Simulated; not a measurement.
# Tm2O2Br2, r2SCAN: a self-consistent calculation at fixed positions

Program: an electronic-structure code (development build), plane waves with its own PAW datasets. The cell is a known structure type with other elements put in, at an estimated volume. It was generated, and needn't be a real material.

## Input

Lengths are in Å, energies in eV and positions fractional. Keys for the starting density, mixing and convergence are left out.

```yaml
crystal:
  lattice:
    - [3.668, 0.0, 0.0]
    - [0.0, 3.668, 0.0]
    - [0.0, 0.0, 8.648758]
  atoms:
    - { symbol: Tm, position: [0.0, 0.5, 0.125] }
    - { symbol: Tm, position: [0.5, 0.0, 0.875] }
    - { symbol: O, position: [0.0, 0.0, 0.0] }
    - { symbol: O, position: [0.5, 0.5, 0.0] }
    - { symbol: Br, position: [0.0, 0.5, 0.68] }
    - { symbol: Br, position: [0.5, 0.0, 0.32] }
kpoints:
  mp_grid: { grid: [5, 5, 2], shift: [0.5, 0.5, 0.0] }
magnetization:
  spin_polarized: false
scf:
  occupations: { method: gaussian, width: 0.1179 }
  lower_state_search: standard
hamiltonian:
  pseudopotentials: { kind: paw }
  xc: r2scan
total_charge: -2
basis:
  ecutwfc: 500
```

## Result

- Free energy: -32556.6653 eV per cell, -5426.1109 eV per atom (its zero depends on the PAW datasets)
- Energy extrapolated to zero smearing: -32556.5922 eV per cell
- Valence electrons: 74
- k-points at the start of the run: 12
- Spin: not polarised

Electrons near each atom are the smooth valence density's integral over a sphere (radii in Å: Tm 1.40, O 0.95, Br 1.40). The spheres may overlap, only waves up to 11 Å⁻¹ are summed, and the values aren't ionic charges.

| Atom | Electrons |
|---|---|
| Tm 1 | 21.61 |
| Tm 2 | 21.61 |
| O 3 | 5.97 |
| O 4 | 5.97 |
| Br 5 | 6.34 |
| Br 6 | 6.34 |

Long-wave Fourier components of the smooth valence density, as its integral over the cell times exp(-iG·r), in electrons:

| h k l | d, Å | Re | Im |
|---|---|---|---|
| 0 0 1 | 8.649 | 37.1 | 0.00 |
| 0 0 2 | 4.324 | 4.90 | 0.00 |
| 0 1 1 | 3.377 | 0.00 | 17.6 |
| 0 1 -1 | 3.377 | 0.00 | -17.6 |
| 1 0 1 | 3.377 | 0.00 | -17.6 |
| 1 0 -1 | 3.377 | 0.00 | 17.6 |
| 0 0 3 | 2.883 | -8.05 | 0.00 |
| 0 1 2 | 2.797 | 0.00 | 34.6 |
| 0 1 -2 | 2.797 | 0.00 | -34.6 |
| 1 0 2 | 2.797 | 0.00 | -34.6 |
| 1 0 -2 | 2.797 | 0.00 | 34.6 |
| 1 1 0 | 2.594 | -25.0 | 0.00 |
| 1 -1 0 | 2.594 | -25.0 | 0.00 |
| 1 1 1 | 2.484 | -10.3 | 0.00 |

This state isn't known to be the ground state.
